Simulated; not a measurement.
# As4B2Rb6, a composed functional: a self-consistent calculation at fixed positions

Program: an electronic-structure code (development build), plane waves with its own PAW datasets. The cell matches entry 8103899 of the Crystallography Open Database, at 1.010 times its volume per atom.

## Input

Lengths are in Å, energies in eV and positions fractional. Keys for the starting density, mixing and convergence are left out.

```yaml
crystal:
  lattice:
    - [4.902976, 4.737854, 0.0]
    - [4.902976, -4.737854, 0.0]
    - [3.482197, 0.0, -9.035123]
  atoms:
    - { symbol: As, position: [0.0956, 0.6534, 0.6431] }
    - { symbol: As, position: [0.3466, 0.9044, 0.8569] }
    - { symbol: As, position: [0.9044, 0.3466, 0.3569] }
    - { symbol: As, position: [0.6534, 0.0956, 0.1431] }
    - { symbol: B, position: [0.22, 0.78, 0.75] }
    - { symbol: B, position: [0.78, 0.22, 0.25] }
    - { symbol: Rb, position: [0.1523, 0.8477, 0.25] }
    - { symbol: Rb, position: [0.8477, 0.1523, 0.75] }
    - { symbol: Rb, position: [0.346, 0.2414, 0.5181] }
    - { symbol: Rb, position: [0.7586, 0.654, 0.9819] }
    - { symbol: Rb, position: [0.654, 0.7586, 0.4819] }
    - { symbol: Rb, position: [0.2414, 0.346, 0.0181] }
kpoints:
  mp_grid: { grid: [3, 3, 2], shift: [0.0, 0.0, 0.5] }
magnetization:
  spin_polarized: false
scf:
  occupations: { method: methfessel_paxton, width: 0.0738 }
  lower_state_search: "off"
hamiltonian:
  pseudopotentials: { kind: paw }
  xc: { exchange: rpw86, correlation: pbe }
basis:
  ecutwfc: 420
```

## Result

- Free energy: -39699.7701 eV per cell, -3308.3142 eV per atom (its zero depends on the PAW datasets)
- Energy extrapolated to zero smearing: -39699.7701 eV per cell
- Valence electrons: 120
- k-points at the start of the run: 6
- Spin: not polarised

Electrons near each atom are the smooth valence density's integral over a sphere (radii in Å: As 1.40, B 1.15, Rb 1.40). The spheres may overlap, only waves up to 11 Å⁻¹ are summed, and the values aren't ionic charges.

| Atom | Electrons |
|---|---|
| As 1 | 14.25 |
| As 2 | 14.25 |
| As 3 | 14.25 |
| As 4 | 14.25 |
| B 5 | 2.96 |
| B 6 | 2.96 |
| Rb 7 | 7.45 |
| Rb 8 | 7.45 |
| Rb 9 | 7.45 |
| Rb 10 | 7.45 |
| Rb 11 | 7.45 |
| Rb 12 | 7.45 |

Long-wave Fourier components of the smooth valence density, as its integral over the cell times exp(-iG·r), in electrons:

| h k l | d, Å | Re | Im |
|---|---|---|---|
| 0 1 0 | 6.582 | 9.01 | 0.00 |
| 1 0 0 | 6.582 | 9.01 | 0.00 |
| 0 1 1 | 6.128 | -7.79 | 0.00 |
| 1 0 1 | 6.128 | 7.79 | 0.00 |
| 0 1 -1 | 4.766 | 35.9 | 0.00 |
| 1 0 -1 | 4.766 | -35.9 | 0.00 |
| 1 -1 0 | 4.738 | -36.0 | 0.00 |
| 1 1 0 | 4.575 | -4.80 | 0.00 |
| 0 0 2 | 4.518 | -3.94 | 0.00 |
| 0 1 2 | 4.276 | -13.4 | 0.00 |
| 1 0 2 | 4.276 | -13.4 | 0.00 |
| 1 -1 1 | 4.196 | 5.60 | 0.00 |
| 1 -1 -1 | 4.196 | -5.60 | 0.00 |
| 1 1 2 | 4.017 | 15.9 | 0.00 |

This state isn't known to be the ground state.
